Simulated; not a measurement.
# RuSb, a composed functional: a self-consistent calculation at fixed positions

Program: an electronic-structure code (development build), plane waves with its own PAW datasets. The cell is a known structure type with other elements put in, at an estimated volume. It was generated, and needn't be a real material.

## Input

Lengths are in Å, energies in eV and positions fractional. Keys for the starting density, mixing and convergence are left out.

```yaml
crystal:
  lattice:
    - [3.54622299, 0.0, 0.0]
    - [-1.773112, 3.07112421, 0.0]
    - [0.0, 0.0, 3.45688622]
  atoms:
    - { symbol: Ru, position: [0.0, 0.0, 0.0] }
    - { symbol: Sb, position: [0.66667, 0.33333, 0.5] }
kpoints:
  mp_grid: { grid: [6, 6, 5], shift: [0.0, 0.0, 0.5] }
magnetization:
  spin_polarized: false
scf:
  occupations: { method: fermi_dirac }
  lower_state_search: "off"
hamiltonian:
  pseudopotentials: { kind: paw }
  xc: { exchange: rpbe, correlation: pbe }
basis:
  ecutwfc: 420
```

## Result

- Free energy: -12378.7130 eV per cell, -6189.3565 eV per atom (its zero depends on the PAW datasets)
- Energy extrapolated to zero smearing: -12378.6735 eV per cell
- Valence electrons: 31
- k-points at the start of the run: 21
- Spin: not polarised

Electrons near each atom are the smooth valence density's integral over a sphere (radii in Å: Ru 1.40, Sb 1.40). The spheres may overlap, only waves up to 11 Å⁻¹ are summed, and the values aren't ionic charges.

| Atom | Electrons |
|---|---|
| Ru 1 | 15.25 |
| Sb 2 | 13.32 |

Long-wave Fourier components of the smooth valence density, as its integral over the cell times exp(-iG·r), in electrons:

| h k l | d, Å | Re | Im |
|---|---|---|---|
| 0 0 1 | 3.457 | 1.09 | 0.00 |
| 1 0 0 | 3.071 | 5.39 | 7.80 |
| 1 -1 0 | 3.071 | 5.39 | -7.80 |
| 0 1 0 | 3.071 | 5.39 | -7.80 |
| 1 0 1 | 2.296 | 10.5 | -5.94 |
| 1 0 -1 | 2.296 | 10.5 | -5.94 |
| 1 -1 1 | 2.296 | 10.5 | 5.94 |
| 1 -1 -1 | 2.296 | 10.5 | 5.94 |
| 0 1 1 | 2.296 | 10.5 | 5.94 |
| 0 1 -1 | 2.296 | 10.5 | 5.94 |
| 2 -1 0 | 1.773 | 9.69 | 0.00 |
| 1 1 0 | 1.773 | 9.69 | 0.00 |
| 1 -2 0 | 1.773 | 9.69 | 0.00 |
| 0 0 2 | 1.728 | 9.24 | 0.00 |

This state isn't known to be the ground state.
